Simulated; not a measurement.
# Nb4S8F, PBE: a self-consistent calculation at fixed positions

Program: an electronic-structure code (development build), plane waves with its own PAW datasets. The cell is a known structure type with other elements put in, then strained and with its atoms displaced. It was generated, and needn't be a real material.

## Input

Lengths are in Å, energies in eV and positions fractional. Keys for the starting density, mixing and convergence are left out.

```yaml
crystal:
  lattice:
    - [-0.001608, 4.836203, 5.059804]
    - [4.898118, -0.043868, 5.102063]
    - [4.95361, 4.933954, -0.099359]
  atoms:
    - { symbol: Nb, position: [0.367127, 0.423568, 0.418778] }
    - { symbol: Nb, position: [0.780835, 0.407985, 0.402999] }
    - { symbol: Nb, position: [0.414352, 0.407766, 0.788244] }
    - { symbol: Nb, position: [0.382511, 0.824941, 0.368466] }
    - { symbol: S, position: [0.627918, 0.632246, 0.656314] }
    - { symbol: S, position: [0.09343, 0.641687, 0.619697] }
    - { symbol: S, position: [0.6046, 0.652914, 0.117858] }
    - { symbol: S, position: [0.643615, 0.097697, 0.628575] }
    - { symbol: S, position: [0.14415, 0.132534, 0.146478] }
    - { symbol: S, position: [0.627704, 0.11189, 0.144517] }
    - { symbol: S, position: [0.129308, 0.136476, 0.606516] }
    - { symbol: S, position: [0.127557, 0.611598, 0.156344] }
    - { symbol: F, position: [0.007981, 0.998413, 0.004368] }
kpoints:
  mp_grid: { grid: [3, 3, 3], shift: [0.0, 0.5, 0.0] }
magnetization:
  spin_polarized: false
scf:
  occupations: { method: fermi_dirac }
  lower_state_search: "off"
hamiltonian:
  pseudopotentials: { kind: paw }
  xc: pbe
basis:
  ecutwfc: 420
```

## Result

- Free energy: -26238.4186 eV per cell, -2018.3399 eV per atom (its zero depends on the PAW datasets)
- Energy extrapolated to zero smearing: -26238.3048 eV per cell
- Valence electrons: 107
- k-points at the start of the run: 14
- Spin: not polarised

Electrons near each atom are the smooth valence density's integral over a sphere (radii in Å: Nb 1.40, S 1.32, F 0.96). The spheres may overlap, only waves up to 11 Å⁻¹ are summed, and the values aren't ionic charges.

| Atom | Electrons |
|---|---|
| Nb 1 | 11.88 |
| Nb 2 | 11.63 |
| Nb 3 | 11.57 |
| Nb 4 | 11.82 |
| S 5 | 5.45 |
| S 6 | 5.73 |
| S 7 | 5.82 |
| S 8 | 5.52 |
| S 9 | 5.30 |
| S 10 | 5.08 |
| S 11 | 5.14 |
| S 12 | 5.17 |
| F 13 | 6.55 |

Long-wave Fourier components of the smooth valence density, as its integral over the cell times exp(-iG·r), in electrons:

| h k l | d, Å | Re | Im |
|---|---|---|---|
| 0 0 1 | 5.853 | -17.5 | -10.1 |
| 0 1 0 | 5.766 | -14.6 | -5.73 |
| 1 1 1 | 5.702 | -16.2 | 5.74 |
| 1 0 0 | 5.702 | -15.4 | -10.1 |
| 1 1 0 | 5.129 | 17.0 | -0.44 |
| 0 1 1 | 4.926 | 20.3 | -1.08 |
| 1 0 1 | 4.905 | 10.5 | 0.69 |
| 0 1 -1 | 3.596 | 8.50 | 3.88 |
| 1 0 -1 | 3.573 | 10.1 | 2.07 |
| 1 2 1 | 3.533 | 10.1 | 1.03 |
| 2 1 1 | 3.496 | 9.18 | -0.81 |
| 1 1 2 | 3.495 | 9.62 | 4.67 |
| 1 -1 0 | 3.458 | 8.22 | 0.76 |
| 1 1 -1 | 3.106 | 12.1 | 5.07 |

This state isn't known to be the ground state.
